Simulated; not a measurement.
# VAs, r2SCAN with spin-orbit coupling: a self-consistent calculation at fixed positions

Program: an electronic-structure code (development build), plane waves with its own PAW datasets. The cell is a known structure type with other elements put in, at an estimated volume. It was generated, and needn't be a real material.

## Input

Lengths are in Å, energies in eV and positions fractional. Keys for the starting density, mixing and convergence are left out.

```yaml
crystal:
  lattice:
    - [0.0, 2.754312, 2.754312]
    - [2.754312, 0.0, 2.754312]
    - [2.754312, 2.754312, 0.0]
  atoms:
    - { symbol: V, position: [0.0, 0.0, 0.0] }
    - { symbol: As, position: [0.25, 0.25, 0.25] }
kpoints:
  mp_grid: { grid: [6, 6, 6], shift: [0.0, 0.0, 0.0] }
magnetization:
  noncollinear: true
  spin_orbit: true
scf:
  occupations: { method: fermi_dirac }
hamiltonian:
  pseudopotentials: { kind: paw_fr }
  xc: r2scan
basis:
  ecutwfc: 500
```

## Result

- Free energy: -7777.3607 eV per cell, -3888.6803 eV per atom (its zero depends on the PAW datasets)
- Energy extrapolated to zero smearing: -7777.2951 eV per cell
- Valence electrons: 28
- k-points at the start of the run: 16
- Spin: spinor wavefunctions, with every site's spin moment under 0.01 μB

Electrons near each atom are the smooth valence density's integral over a sphere (radii in Å: V 1.40, As 1.40). The spheres may overlap, only waves up to 11 Å⁻¹ are summed, and the values aren't ionic charges.

| Atom | Electrons |
|---|---|
| V 1 | 12.22 |
| As 2 | 14.51 |

Long-wave Fourier components of the smooth valence density, as its integral over the cell times exp(-iG·r), in electrons:

| h k l | d, Å | Re | Im |
|---|---|---|---|
| 0 0 1 | 3.180 | 8.61 | -10.5 |
| 0 1 0 | 3.180 | 8.61 | -10.5 |
| 1 0 0 | 3.180 | 8.61 | -10.5 |
| 1 1 1 | 3.180 | 8.61 | 10.5 |
| 0 1 1 | 2.754 | -1.75 | 0.00 |
| 1 0 1 | 2.754 | -1.75 | 0.00 |
| 1 1 0 | 2.754 | -1.75 | 0.00 |
| 0 1 -1 | 1.948 | 12.5 | 0.00 |
| 1 0 -1 | 1.948 | 12.5 | 0.00 |
| 1 1 2 | 1.948 | 12.5 | 0.00 |
| 1 2 1 | 1.948 | 12.5 | 0.00 |
| 1 -1 0 | 1.948 | 12.5 | 0.00 |
| 2 1 1 | 1.948 | 12.5 | 0.00 |
| 1 1 -1 | 1.661 | 4.44 | -5.71 |

A later search on this cell and these settings reached a state 294 meV per atom lower, so the state above isn't the ground state.
